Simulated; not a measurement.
# B2Ti, r2SCAN: a self-consistent calculation at fixed positions

Program: an electronic-structure code (development build), plane waves with its own PAW datasets. The cell is a known structure type with other elements put in, then strained and with its atoms displaced. It was generated, and needn't be a real material.

## Input

Lengths are in Å, energies in eV and positions fractional. Keys for the starting density, mixing and convergence are left out.

```yaml
crystal:
  lattice:
    - [1.577418, 2.653883, 0.038773]
    - [-1.528901, 2.625871, -0.015048]
    - [0.057658, 0.014674, 3.301238]
  atoms:
    - { symbol: B, position: [0.330747, 0.387869, 0.441333] }
    - { symbol: B, position: [0.693913, 0.610394, 0.523701] }
    - { symbol: Ti, position: [0.081069, 0.93872, 0.031289] }
kpoints:
  mp_grid: { grid: [7, 7, 6], shift: [0.5, 0.0, 0.5] }
magnetization:
  spin_polarized: false
scf:
  occupations: { method: fermi_dirac }
  lower_state_search: "off"
hamiltonian:
  pseudopotentials: { kind: paw }
  xc: r2scan
basis:
  ecutwfc: 500
```

## Result

- Free energy: -2819.5657 eV per cell, -939.8552 eV per atom (its zero depends on the PAW datasets)
- Energy extrapolated to zero smearing: -2819.5590 eV per cell
- Valence electrons: 18
- k-points at the start of the run: 147
- Spin: not polarised

Electrons near each atom are the smooth valence density's integral over a sphere (radii in Å: B 1.15, Ti 1.40). The spheres may overlap, only waves up to 11 Å⁻¹ are summed, and the values aren't ionic charges.

| Atom | Electrons |
|---|---|
| B 1 | 3.47 |
| B 2 | 3.36 |
| Ti 3 | 11.40 |

Long-wave Fourier components of the smooth valence density, as its integral over the cell times exp(-iG·r), in electrons:

| h k l | d, Å | Re | Im |
|---|---|---|---|
| 0 0 1 | 3.300 | 4.63 | -1.93 |
| 1 0 0 | 2.697 | 4.77 | -3.19 |
| 0 1 0 | 2.655 | 4.23 | 2.47 |
| 1 1 0 | 2.639 | 5.88 | -0.76 |
| 1 0 1 | 2.124 | 4.11 | -3.33 |
| 0 1 -1 | 2.095 | 5.44 | 2.63 |
| 1 1 1 | 2.070 | 5.31 | -1.55 |
| 1 0 -1 | 2.054 | 5.46 | -1.64 |
| 1 1 -1 | 2.053 | 4.82 | 0.36 |
| 0 1 1 | 2.043 | 5.53 | 1.01 |
| 0 0 2 | 1.650 | 3.59 | -1.26 |
| 1 -1 0 | 1.552 | 2.15 | -2.45 |
| 2 1 0 | 1.543 | 2.58 | -1.88 |
| 1 2 0 | 1.519 | 2.98 | 0.77 |

This state isn't known to be the ground state.
